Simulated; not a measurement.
# Sn2Nb6, a composed functional: a self-consistent calculation at fixed positions

Program: an electronic-structure code (development build), plane waves with its own PAW datasets. The cell matches entry 1538263 of the Crystallography Open Database, at 0.989 times its volume per atom.

## Input

Lengths are in Å, energies in eV and positions fractional. Keys for the starting density, mixing and convergence are left out.

```yaml
crystal:
  lattice:
    - [5.25373978, 0.0, 0.0]
    - [0.0, 5.25373978, 0.0]
    - [0.0, 0.0, 5.25373978]
  atoms:
    - { symbol: Sn, position: [0.0, 0.0, 0.0] }
    - { symbol: Sn, position: [0.5, 0.5, 0.5] }
    - { symbol: Nb, position: [0.25, 0.0, 0.5] }
    - { symbol: Nb, position: [0.5, 0.75, 0.0] }
    - { symbol: Nb, position: [0.75, 0.0, 0.5] }
    - { symbol: Nb, position: [0.5, 0.25, 0.0] }
    - { symbol: Nb, position: [0.0, 0.5, 0.75] }
    - { symbol: Nb, position: [0.0, 0.5, 0.25] }
kpoints:
  mp_grid: { grid: [4, 4, 4], shift: [0.0, 0.0, 0.0] }
magnetization:
  spin_polarized: false
scf:
  occupations: { method: fermi_dirac }
  lower_state_search: "off"
hamiltonian:
  pseudopotentials: { kind: paw }
  xc:
    exchange: { pbe: { weight: 1.0, kappa: 0.814, mu: 0.2031 } }
    correlation: pbesol
basis:
  ecutwfc: 420
```

## Result

- Free energy: -39337.5007 eV per cell, -4917.1876 eV per atom (its zero depends on the PAW datasets)
- Energy extrapolated to zero smearing: -39337.3467 eV per cell
- Valence electrons: 106
- k-points at the start of the run: 10
- Spin: not polarised

Electrons near each atom are the smooth valence density's integral over a sphere (radii in Å: Sn 1.40, Nb 1.40). The spheres may overlap, only waves up to 11 Å⁻¹ are summed, and the values aren't ionic charges.

| Atom | Electrons |
|---|---|
| Sn 1 | 12.66 |
| Sn 2 | 12.66 |
| Nb 3 | 11.51 |
| Nb 4 | 11.51 |
| Nb 5 | 11.51 |
| Nb 6 | 11.51 |
| Nb 7 | 11.51 |
| Nb 8 | 11.51 |

Long-wave Fourier components of the smooth valence density, as its integral over the cell times exp(-iG·r), in electrons:

| h k l | d, Å | Re | Im |
|---|---|---|---|
| 0 1 1 | 3.715 | 2.46 | 0.00 |
| 0 1 -1 | 3.715 | 2.46 | 0.00 |
| 1 0 1 | 3.715 | 2.46 | 0.00 |
| 1 0 -1 | 3.715 | 2.46 | 0.00 |
| 1 1 0 | 3.715 | 2.46 | 0.00 |
| 1 -1 0 | 3.715 | 2.46 | 0.00 |
| 0 0 2 | 2.627 | 26.0 | 0.00 |
| 0 2 0 | 2.627 | 26.0 | 0.00 |
| 2 0 0 | 2.627 | 26.0 | 0.00 |
| 0 1 2 | 2.349 | 19.5 | 0.00 |
| 0 1 -2 | 2.349 | 19.5 | 0.00 |
| 0 2 1 | 2.349 | -19.5 | 0.00 |
| 0 2 -1 | 2.349 | -19.5 | 0.00 |
| 1 0 2 | 2.349 | -19.5 | 0.00 |

This state isn't known to be the ground state.
